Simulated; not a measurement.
# K4O4Ag4, r2SCAN: a self-consistent calculation at fixed positions

Program: an electronic-structure code (development build), plane waves with its own PAW datasets. The cell is a slab in vacuum. It was generated, and needn't be a real material.

## Input

Lengths are in Å, energies in eV and positions fractional. Keys for the starting density, mixing and convergence are left out.

```yaml
crystal:
  lattice:
    - [14.743834, 0.0, 0.0]
    - [1.234806, 7.21043, 0.0]
    - [0.0, 0.0, 14.098026]
  atoms:
    - { symbol: K, position: [0.288905, 0.87803, 0.052172] }
    - { symbol: K, position: [0.373531, 0.422299, 0.11152] }
    - { symbol: K, position: [0.842304, 0.974002, 0.014638] }
    - { symbol: K, position: [0.054609, 0.084218, 0.121657] }
    - { symbol: O, position: [0.462447, 0.697894, 0.136732] }
    - { symbol: O, position: [0.242771, 0.545634, 0.010621] }
    - { symbol: O, position: [0.987576, 0.770224, 0.109275] }
    - { symbol: O, position: [0.907642, 0.305041, 0.050446] }
    - { symbol: Ag, position: [0.500166, 0.928295, 0.16287] }
    - { symbol: Ag, position: [0.620855, 0.163502, 0.060052] }
    - { symbol: Ag, position: [0.945411, 0.530791, 0.081632] }
    - { symbol: Ag, position: [0.526325, 0.687829, 0.011363] }
kpoints:
  mp_grid: { grid: [2, 3, 1], shift: [0.5, 0.5, 0.0] }
magnetization:
  spin_polarized: false
scf:
  occupations: { method: methfessel_paxton, width: 0.0295 }
  lower_state_search: "off"
hamiltonian:
  pseudopotentials: { kind: paw }
  xc: r2scan
basis:
  ecutwfc: 500
```

## Result

- Free energy: -38847.1301 eV per cell, -3237.2608 eV per atom (its zero depends on the PAW datasets)
- Energy extrapolated to zero smearing: -38847.1291 eV per cell
- Valence electrons: 136
- k-points at the start of the run: 3
- Spin: not polarised

Electrons near each atom are the smooth valence density's integral over a sphere (radii in Å: K 1.40, O 0.95, Ag 1.40). The spheres may overlap, only waves up to 11 Å⁻¹ are summed, and the values aren't ionic charges.

| Atom | Electrons |
|---|---|
| K 1 | 7.82 |
| K 2 | 7.87 |
| K 3 | 7.81 |
| K 4 | 7.82 |
| O 5 | 5.65 |
| O 6 | 5.37 |
| O 7 | 5.48 |
| O 8 | 5.54 |
| Ag 9 | 18.21 |
| Ag 10 | 17.89 |
| Ag 11 | 18.35 |
| Ag 12 | 18.03 |

Long-wave Fourier components of the smooth valence density, as its integral over the cell times exp(-iG·r), in electrons:

| h k l | d, Å | Re | Im |
|---|---|---|---|
| 1 0 0 | 14.532 | -22.7 | 8.39 |
| 0 0 1 | 14.098 | 112 | -59.0 |
| 1 0 1 | 10.119 | -14.6 | 20.2 |
| 1 0 -1 | 10.119 | -15.3 | -1.73 |
| 2 0 0 | 7.266 | 52.3 | 9.95 |
| 0 1 0 | 7.210 | 4.66 | 18.8 |
| 0 0 2 | 7.049 | 57.6 | -82.6 |
| 1 1 0 | 6.942 | -4.94 | -6.70 |
| 2 0 1 | 6.459 | 42.9 | -24.9 |
| 2 0 -1 | 6.459 | 30.5 | 39.8 |
| 0 1 1 | 6.420 | 5.83 | 5.65 |
| 0 1 -1 | 6.420 | -8.31 | 22.4 |
| 1 0 2 | 6.342 | 1.38 | 18.6 |
| 1 0 -2 | 6.342 | -4.05 | 2.69 |

This state isn't known to be the ground state.
